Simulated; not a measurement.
# GeS4LaLi2, a composed functional: a self-consistent calculation at fixed positions

Program: an electronic-structure code (development build), plane waves with its own PAW datasets. The cell is a known structure type with other elements put in, at an estimated volume. It was generated, and needn't be a real material.

## Input

Lengths are in Å, energies in eV and positions fractional. Keys for the starting density, mixing and convergence are left out.

```yaml
crystal:
  lattice:
    - [-3.249923, 3.249923, 3.850527]
    - [3.249923, -3.249923, 3.850527]
    - [3.249923, 3.249923, -3.850527]
  atoms:
    - { symbol: Ge, position: [0.5, 0.5, 0.0] }
    - { symbol: S, position: [0.14205, 0.53335, 0.0] }
    - { symbol: S, position: [0.46665, 0.46665, 0.6087] }
    - { symbol: S, position: [0.53335, 0.14205, 0.0] }
    - { symbol: S, position: [0.85795, 0.85795, 0.3913] }
    - { symbol: La, position: [0.0, 0.0, 0.0] }
    - { symbol: Li, position: [0.75, 0.25, 0.5] }
    - { symbol: Li, position: [0.25, 0.75, 0.5] }
kpoints:
  mp_grid: { grid: [4, 4, 4], shift: [0.5, 0.5, 0.5] }
magnetization:
  spin_polarized: false
scf:
  occupations: { method: cold, width: 0.0533 }
  lower_state_search: "off"
hamiltonian:
  pseudopotentials: { kind: paw }
  xc: { exchange: pbe, correlation: pbe }
basis:
  ecutwfc: 420
```

## Result

- Free energy: -14571.9207 eV per cell, -1821.4901 eV per atom (its zero depends on the PAW datasets)
- Energy extrapolated to zero smearing: -14571.9199 eV per cell
- Valence electrons: 55
- k-points at the start of the run: 11
- Spin: not polarised

Electrons near each atom are the smooth valence density's integral over a sphere (radii in Å: Ge 1.40, S 1.32, La 1.40, Li 1.40). The spheres may overlap, only waves up to 11 Å⁻¹ are summed, and the values aren't ionic charges.

| Atom | Electrons |
|---|---|
| Ge 1 | 13.56 |
| S 2 | 5.45 |
| S 3 | 5.45 |
| S 4 | 5.45 |
| S 5 | 5.45 |
| La 6 | 8.13 |
| Li 7 | 2.89 |
| Li 8 | 2.89 |

Long-wave Fourier components of the smooth valence density, as its integral over the cell times exp(-iG·r), in electrons:

| h k l | d, Å | Re | Im |
|---|---|---|---|
| 0 1 0 | 4.967 | -7.81 | 0.00 |
| 0 1 -1 | 4.967 | -7.81 | 0.00 |
| 1 0 0 | 4.967 | -7.81 | 0.00 |
| 1 0 -1 | 4.967 | -7.81 | 0.00 |
| 0 0 1 | 4.596 | 15.6 | 0.00 |
| 1 -1 0 | 4.596 | 15.6 | 0.00 |
| 1 1 -1 | 3.850 | 5.44 | 0.00 |
| 1 -1 1 | 3.250 | 8.99 | 0.00 |
| 1 -1 -1 | 3.250 | 8.99 | 0.00 |
| 0 2 -1 | 2.952 | 16.6 | -8.27 |
| 1 1 0 | 2.952 | 16.6 | 8.27 |
| 1 1 -2 | 2.952 | 16.6 | 8.27 |
| 2 0 -1 | 2.952 | 16.6 | -8.27 |
| 0 1 1 | 2.720 | -4.47 | -4.54 |

This state isn't known to be the ground state.
